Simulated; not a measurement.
# H16Y8, PBE: a self-consistent calculation at fixed positions

Program: an electronic-structure code (development build), plane waves with its own PAW datasets. The cell is strained, with displaced atoms. It was generated, and needn't be a real material.

## Input

Lengths are in Å, energies in eV and positions fractional. Keys for the starting density, mixing and convergence are left out.

```yaml
crystal:
  lattice:
    - [-0.001044, 5.321902, 5.241736]
    - [7.804777, -2.681031, 0.018514]
    - [5.175333, 5.278506, 0.042352]
  atoms:
    - { symbol: H, position: [0.248516, 0.124089, 0.081653] }
    - { symbol: H, position: [0.254927, 0.135801, 0.556339] }
    - { symbol: H, position: [0.726677, 0.63448, 0.32507] }
    - { symbol: H, position: [0.752551, 0.612473, 0.83333] }
    - { symbol: H, position: [0.732083, 0.135266, 0.054847] }
    - { symbol: H, position: [0.744679, 0.11892, 0.567355] }
    - { symbol: H, position: [0.202278, 0.582441, 0.355421] }
    - { symbol: H, position: [0.253432, 0.609735, 0.816479] }
    - { symbol: H, position: [0.751041, 0.392904, 0.173454] }
    - { symbol: H, position: [0.730454, 0.345656, 0.71717] }
    - { symbol: H, position: [0.276524, 0.889254, 0.398649] }
    - { symbol: H, position: [0.24714, 0.881892, 0.93598] }
    - { symbol: H, position: [0.231458, 0.379335, 0.187736] }
    - { symbol: H, position: [0.2391, 0.374679, 0.700982] }
    - { symbol: H, position: [0.755082, 0.884773, 0.42299] }
    - { symbol: H, position: [0.75452, 0.867039, 0.936721] }
    - { symbol: "Y", position: [0.992758, 0.007831, 9.6e-05] }
    - { symbol: "Y", position: [0.009049, 0.002747, 0.499882] }
    - { symbol: "Y", position: [0.491793, 0.496963, 0.244023] }
    - { symbol: "Y", position: [0.498851, 0.486861, 0.759957] }
    - { symbol: "Y", position: [0.509395, 0.020846, 0.00939] }
    - { symbol: "Y", position: [0.493159, 0.999832, 0.507183] }
    - { symbol: "Y", position: [0.006005, 0.506942, 0.245745] }
    - { symbol: "Y", position: [0.019785, 0.534206, 0.731341] }
kpoints:
  mp_grid: { grid: [4, 3, 4], shift: [0.5, 0.0, 0.5] }
magnetization:
  spin_polarized: false
scf:
  occupations: { method: gaussian, width: 0.0146 }
  lower_state_search: "off"
hamiltonian:
  pseudopotentials: { kind: paw }
  xc: pbe
basis:
  ecutwfc: 420
```

## Result

- Free energy: -31059.0386 eV per cell, -1294.1266 eV per atom (its zero depends on the PAW datasets)
- Energy extrapolated to zero smearing: -31059.0383 eV per cell
- Valence electrons: 104
- k-points at the start of the run: 24
- Spin: not polarised

Electrons near each atom are the smooth valence density's integral over a sphere (radii in Å: H 0.66, Y 1.40). The spheres may overlap, only waves up to 11 Å⁻¹ are summed, and the values aren't ionic charges.

| Atom | Electrons |
|---|---|
| H 1 | 0.70 |
| H 2 | 0.69 |
| H 3 | 0.67 |
| H 4 | 0.70 |
| H 5 | 0.70 |
| H 6 | 0.67 |
| H 7 | 0.69 |
| H 8 | 0.69 |
| H 9 | 0.68 |
| H 10 | 0.70 |
| H 11 | 0.73 |
| H 12 | 0.67 |
| H 13 | 0.70 |
| H 14 | 0.68 |
| H 15 | 0.68 |
| H 16 | 0.68 |
| Y 17 | 8.86 |
| Y 18 | 8.89 |
| Y 19 | 8.89 |
| Y 20 | 8.89 |
| Y 21 | 9.02 |
| Y 22 | 8.86 |
| Y 23 | 8.87 |
| Y 24 | 8.93 |

Long-wave Fourier components of the smooth valence density, as the integral over the cell of the density times exp(-iG·r), in electrons:

| h k l | d, Å | Re | Im |
|---|---|---|---|
| 1 0 1 | 6.376 | -1.46 | 2.20 |
| 0 1 1 | 6.249 | -1.12 | -1.84 |
| 1 -1 0 | 6.065 | -0.08 | -1.65 |
| 0 1 0 | 6.062 | 0.01 | -0.81 |
| 1 0 0 | 5.219 | -0.12 | -1.73 |
| 1 1 1 | 4.801 | -0.57 | 2.96 |
| 0 0 1 | 4.791 | 0.36 | -0.31 |
| 1 -1 1 | 4.075 | 2.36 | 0.06 |
| 0 2 1 | 4.014 | 1.23 | -2.79 |
| 1 -2 0 | 3.725 | -0.19 | 1.55 |
| 1 1 2 | 3.695 | 0.29 | 0.35 |
| 2 -1 1 | 3.582 | 0.11 | 1.01 |
| 2 0 1 | 3.557 | 0.88 | -0.11 |
| 1 -2 -1 | 3.514 | 1.41 | -0.24 |

This state isn't known to be the ground state.
